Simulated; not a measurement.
# Mn6Sn6Zr, r2SCAN: a self-consistent calculation at fixed positions

Program: an electronic-structure code (development build), plane waves with its own PAW datasets. The cell is a known structure type with other elements put in, at an estimated volume. It was generated, and needn't be a real material.

## Input

Lengths are in Å, energies in eV and positions fractional. Keys for the starting density, mixing and convergence are left out.

```yaml
crystal:
  lattice:
    - [2.791281, 4.834638, 0.0]
    - [-2.791281, 4.834638, 0.0]
    - [0.0, 0.0, 8.798344]
  atoms:
    - { symbol: Mn, position: [0.5, 0.5, 0.252] }
    - { symbol: Mn, position: [0.5, 0.0, 0.252] }
    - { symbol: Mn, position: [0.0, 0.5, 0.252] }
    - { symbol: Mn, position: [0.0, 0.5, 0.748] }
    - { symbol: Mn, position: [0.5, 0.0, 0.748] }
    - { symbol: Mn, position: [0.5, 0.5, 0.748] }
    - { symbol: Sn, position: [0.3333, 0.3334, 0.5] }
    - { symbol: Sn, position: [0.6666, 0.6667, 0.5] }
    - { symbol: Zr, position: [0.0, 0.0, 0.5] }
    - { symbol: Sn, position: [0.0, 0.0, 0.163] }
    - { symbol: Sn, position: [0.0, 0.0, 0.837] }
    - { symbol: Sn, position: [0.3333, 0.3334, 0.0] }
    - { symbol: Sn, position: [0.6666, 0.6667, 0.0] }
kpoints:
  mp_grid: { grid: [4, 4, 2], shift: [0.0, 0.0, 0.5] }
magnetization:
  spin_polarized: false
scf:
  occupations: { method: fermi_dirac, width: 0.0289 }
  lower_state_search: "off"
hamiltonian:
  pseudopotentials: { kind: paw }
  xc: r2scan
basis:
  ecutwfc: 500
```

## Result

- Free energy: -63844.3058 eV per cell, -4911.1004 eV per atom (its zero depends on the PAW datasets)
- Energy extrapolated to zero smearing: -63844.2576 eV per cell
- Valence electrons: 186
- k-points at the start of the run: 7
- Spin: not polarised

Electrons near each atom are the smooth valence density's integral over a sphere (radii in Å: Mn 1.40, Sn 1.40, Zr 1.40). The spheres may overlap, only waves up to 11 Å⁻¹ are summed, and the values aren't ionic charges.

| Atom | Electrons |
|---|---|
| Mn 1 | 14.47 |
| Mn 2 | 14.47 |
| Mn 3 | 14.47 |
| Mn 4 | 14.47 |
| Mn 5 | 14.47 |
| Mn 6 | 14.47 |
| Sn 7 | 12.46 |
| Sn 8 | 12.46 |
| Zr 9 | 9.79 |
| Sn 10 | 12.32 |
| Sn 11 | 12.32 |
| Sn 12 | 12.35 |
| Sn 13 | 12.35 |

Long-wave Fourier components of the smooth valence density, as its integral over the cell times exp(-iG·r), in electrons:

| h k l | d, Å | Re | Im |
|---|---|---|---|
| 0 0 1 | 8.798 | 1.54 | 0.00 |
| 0 1 0 | 4.835 | -17.0 | 0.01 |
| 1 0 0 | 4.835 | -17.0 | -0.01 |
| 1 1 0 | 4.835 | -17.0 | 0.00 |
| 0 0 2 | 4.399 | -34.2 | 0.00 |
| 0 1 1 | 4.237 | 3.05 | 0.00 |
| 0 1 -1 | 4.237 | 3.05 | 0.00 |
| 1 0 1 | 4.237 | 3.05 | 0.00 |
| 1 0 -1 | 4.237 | 3.05 | 0.00 |
| 1 1 1 | 4.237 | 3.05 | 0.00 |
| 1 1 -1 | 4.237 | 3.05 | 0.00 |
| 0 1 2 | 3.254 | 2.79 | 0.01 |
| 0 1 -2 | 3.254 | 2.79 | 0.01 |
| 1 0 2 | 3.254 | 2.79 | -0.01 |

This state isn't known to be the ground state.
